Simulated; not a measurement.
# AgSiNi3, HSE06: a self-consistent calculation at fixed positions

Program: an electronic-structure code (development build), plane waves with its own PAW datasets. The cell is a known structure type with other elements put in, at an estimated volume. It was generated, and needn't be a real material.

## Input

Lengths are in Å, energies in eV and positions fractional. Keys for the starting density, mixing and convergence are left out.

```yaml
crystal:
  lattice:
    - [4.034943, 0.0, 0.0]
    - [0.0, 4.034943, 0.0]
    - [0.0, 0.0, 4.034943]
  atoms:
    - { symbol: Ag, position: [0.0, 0.0, 0.0] }
    - { symbol: Si, position: [0.5, 0.5, 0.5] }
    - { symbol: Ni, position: [0.0, 0.5, 0.5] }
    - { symbol: Ni, position: [0.5, 0.0, 0.5] }
    - { symbol: Ni, position: [0.5, 0.5, 0.0] }
kpoints:
  mp_grid: { grid: [3, 3, 3], shift: [0, 0, 0] }
magnetization:
  spin_polarized: false
scf:
  occupations: { method: fermi_dirac }
hamiltonian:
  pseudopotentials: { kind: paw }
  xc: hse06
basis:
  ecutwfc: 420
```

## Result

The hybrid ran on the mesh above. Its free energy and density were then corrected to a 5×5×5 mesh, by adding the change that a PBE run showed between the two meshes.

- Free energy: -25741.2395 eV per cell, -5148.2479 eV per atom (its zero depends on the PAW datasets)
- Valence electrons: 77
- k-points at the start of the run: 4
- Spin: not polarised

Electrons near each atom are the smooth valence density's integral over a sphere (radii in Å: Ag 1.40, Si 1.40, Ni 1.38). The spheres may overlap, only waves up to 11 Å⁻¹ are summed, and the values aren't ionic charges.

| Atom | Electrons |
|---|---|
| Ag 1 | 17.96 |
| Si 2 | 5.73 |
| Ni 3 | 17.96 |
| Ni 4 | 17.96 |
| Ni 5 | 17.96 |

Long-wave Fourier components of the smooth valence density, as its integral over the cell times exp(-iG·r), in electrons:

| h k l | d, Å | Re | Im |
|---|---|---|---|
| 0 0 1 | 4.035 | -2.32 | 0.00 |
| 0 1 0 | 4.035 | -2.32 | 0.00 |
| 1 0 0 | 4.035 | -2.32 | 0.00 |
| 0 1 1 | 2.853 | -0.21 | 0.00 |
| 0 1 -1 | 2.853 | -0.21 | 0.00 |
| 1 0 1 | 2.853 | -0.21 | 0.00 |
| 1 0 -1 | 2.853 | -0.21 | 0.00 |
| 1 1 0 | 2.853 | -0.21 | 0.00 |
| 1 -1 0 | 2.853 | -0.21 | 0.00 |
| 1 1 1 | 2.330 | 45.2 | 0.00 |
| 1 1 -1 | 2.330 | 45.2 | 0.00 |
| 1 -1 1 | 2.330 | 45.2 | 0.00 |
| 1 -1 -1 | 2.330 | 45.2 | 0.00 |
| 0 0 2 | 2.018 | 40.4 | 0.00 |

This state isn't known to be the ground state.
